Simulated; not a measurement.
# Sm2S2, r2SCAN: a self-consistent calculation at fixed positions

Program: an electronic-structure code (development build), plane waves with its own PAW datasets. The cell is a known structure type with other elements put in, at an estimated volume. It was generated, and needn't be a real material.

## Input

Lengths are in Å, energies in eV and positions fractional. Keys for the starting density, mixing and convergence are left out.

```yaml
crystal:
  lattice:
    - [2.90088129, 2.90088129, 5.80176259]
    - [-2.90088129, 2.90088129, 0.0]
    - [2.90088129, 2.90088129, 0.0]
  atoms:
    - { symbol: Sm, position: [0.0, 0.0, 0.0], spin: 5.0 }
    - { symbol: Sm, position: [0.5, 0.5, 0.0], spin: 5.0 }
    - { symbol: S, position: [0.25, 0.0, 0.25] }
    - { symbol: S, position: [0.75, 0.5, 0.25] }
kpoints:
  mp_grid: { grid: [3, 5, 5], shift: [0.5, 0.5, 0.5] }
magnetization:
  spin_polarized: true
scf:
  occupations: { method: fermi_dirac }
hamiltonian:
  pseudopotentials: { kind: paw }
  xc: r2scan
basis:
  ecutwfc: 500
```

## Result

- Free energy: -18334.1778 eV per cell, -4583.5444 eV per atom (its zero depends on the PAW datasets)
- Energy extrapolated to zero smearing: -18334.1171 eV per cell
- Valence electrons: 44
- k-points at the start of the run: 38 (the crystal's symmetry wasn't imposed)
- Spin: collinear
- Total spin moment of the cell: about 12.0 μB

Electrons near each atom are the smooth valence density's integral over a sphere (radii in Å: Sm 1.40, S 1.32). The spheres may overlap, only waves up to 11 Å⁻¹ are summed, and the values aren't ionic charges. The spin moments are the program's own, from other spheres that don't overlap.

| Atom | Electrons | Spin moment, μB |
|---|---|---|
| Sm 1 | 14.06 | 5.45 |
| Sm 2 | 14.06 | 5.45 |
| S 3 | 5.75 | -0.04 |
| S 4 | 5.75 | -0.04 |

Long-wave Fourier components of the smooth valence density, as its integral over the cell times exp(-iG·r), in electrons:

| h k l | d, Å | Re | Im |
|---|---|---|---|
| 0 0 1 | 3.350 | 19.3 | -6.48 |
| 1 1 0 | 3.350 | 19.3 | -6.47 |
| 1 -1 0 | 3.350 | 19.3 | -6.47 |
| 2 0 1 | 3.350 | 19.3 | 6.48 |
| 2 0 0 | 2.901 | 11.8 | 0.00 |
| 1 1 1 | 2.901 | 11.9 | 0.00 |
| 1 -1 1 | 2.901 | 11.9 | 0.00 |
| 3 1 1 | 2.051 | 12.7 | 0.00 |
| 3 -1 1 | 2.051 | 12.7 | 0.00 |
| 1 1 -1 | 2.051 | 12.7 | 0.00 |
| 1 -1 -1 | 2.051 | 12.7 | 0.00 |
| 0 2 0 | 2.051 | 12.7 | 0.00 |
| 2 0 2 | 2.051 | 12.7 | 0.00 |
| 1 2 0 | 1.934 | -0.04 | 0.01 |

This state isn't known to be the ground state. An open f shell has many self-consistent states, and a run often ends in a higher one.
